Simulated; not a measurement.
# Mn2S6, PBEsol: a self-consistent calculation at fixed positions

Program: an electronic-structure code (development build), plane waves with its own PAW datasets. The cell is a known structure type with other elements put in, then strained and with its atoms displaced. It was generated, and needn't be a real material.

## Input

Lengths are in Å, energies in eV and positions fractional. Keys for the starting density, mixing and convergence are left out.

```yaml
crystal:
  lattice:
    - [2.694696, -1.96494, -5.01234]
    - [-0.004956, 3.27075, -4.965027]
    - [3.724488, 1.974035, 5.025062]
  atoms:
    - { symbol: Mn, position: [0.995607, 0.010375, 0.002262], spin: 4.5, spin_axis: [0.90328, 0.15721, 0.3992] }
    - { symbol: Mn, position: [0.51784, 0.494412, 0.499463], spin: 4.5, spin_axis: [-0.26143, -0.3527, -0.89847] }
    - { symbol: S, position: [0.895939, 0.577975, 0.748866] }
    - { symbol: S, position: [0.24793, 0.926682, 0.780987] }
    - { symbol: S, position: [0.57549, 0.270115, 0.7568] }
    - { symbol: S, position: [0.161293, 0.384851, 0.282432] }
    - { symbol: S, position: [0.769746, 0.059545, 0.242395] }
    - { symbol: S, position: [0.402089, 0.713993, 0.229267] }
kpoints:
  mp_grid: { grid: [4, 4, 4], shift: [0.5, 0.5, 0.0] }
magnetization:
  noncollinear: true
  spin_orbit: false
scf:
  occupations: { method: fermi_dirac }
hamiltonian:
  pseudopotentials: { kind: paw }
  xc: pbesol
basis:
  ecutwfc: 420
```

## Result

- Free energy: -13045.6702 eV per cell, -1630.7088 eV per atom (its zero depends on the PAW datasets)
- Energy extrapolated to zero smearing: -13045.5722 eV per cell
- Valence electrons: 66
- k-points at the start of the run: 32
- Spin: spinor wavefunctions
- Total spin moment of the cell: about (2.3, -0.6, -1.4) μB

Electrons near each atom are the smooth valence density's integral over a sphere (radii in Å: Mn 1.40, S 1.32). The spheres may overlap, only waves up to 11 Å⁻¹ are summed, and the values aren't ionic charges. The spin moments are the program's own, under a smooth weight round each atom that overlaps its neighbours', so an atom can show some of a neighbour's spin and they needn't add up to the total.

| Atom | Electrons | Spin moment (x, y, z), μB |
|---|---|---|
| Mn 1 | 14.48 | 2.18, -0.52, -1.33 |
| Mn 2 | 14.78 | 1.89, -0.46, -1.17 |
| S 3 | 5.09 | -0.23, 0.06, 0.14 |
| S 4 | 5.01 | -0.25, 0.06, 0.15 |
| S 5 | 5.03 | -0.27, 0.06, 0.16 |
| S 6 | 5.14 | -0.19, 0.05, 0.12 |
| S 7 | 5.02 | -0.24, 0.06, 0.15 |
| S 8 | 5.06 | -0.23, 0.06, 0.14 |

Long-wave Fourier components of the smooth valence density, as its integral over the cell times exp(-iG·r), in electrons:

| h k l | d, Å | Re | Im |
|---|---|---|---|
| 0 0 1 | 5.480 | 0.92 | -0.17 |
| 1 1 -1 | 4.998 | -1.18 | 0.80 |
| 1 0 0 | 4.897 | -1.02 | 0.20 |
| 0 1 0 | 4.858 | -0.70 | -1.83 |
| 1 0 -1 | 4.404 | 25.4 | -1.41 |
| 1 1 0 | 4.351 | 25.6 | -0.33 |
| 0 1 -1 | 4.343 | 25.6 | 1.29 |
| 1 1 -2 | 3.264 | 20.4 | -0.89 |
| 0 1 1 | 3.189 | 22.4 | 0.08 |
| 1 0 1 | 3.187 | 19.1 | -0.85 |
| 2 1 -1 | 3.009 | 11.3 | -1.65 |
| 1 2 -1 | 2.971 | 12.1 | -2.42 |
| 1 -1 0 | 2.945 | 16.2 | -0.26 |
| 1 0 -2 | 2.795 | -0.86 | 1.46 |

This state isn't known to be the ground state.
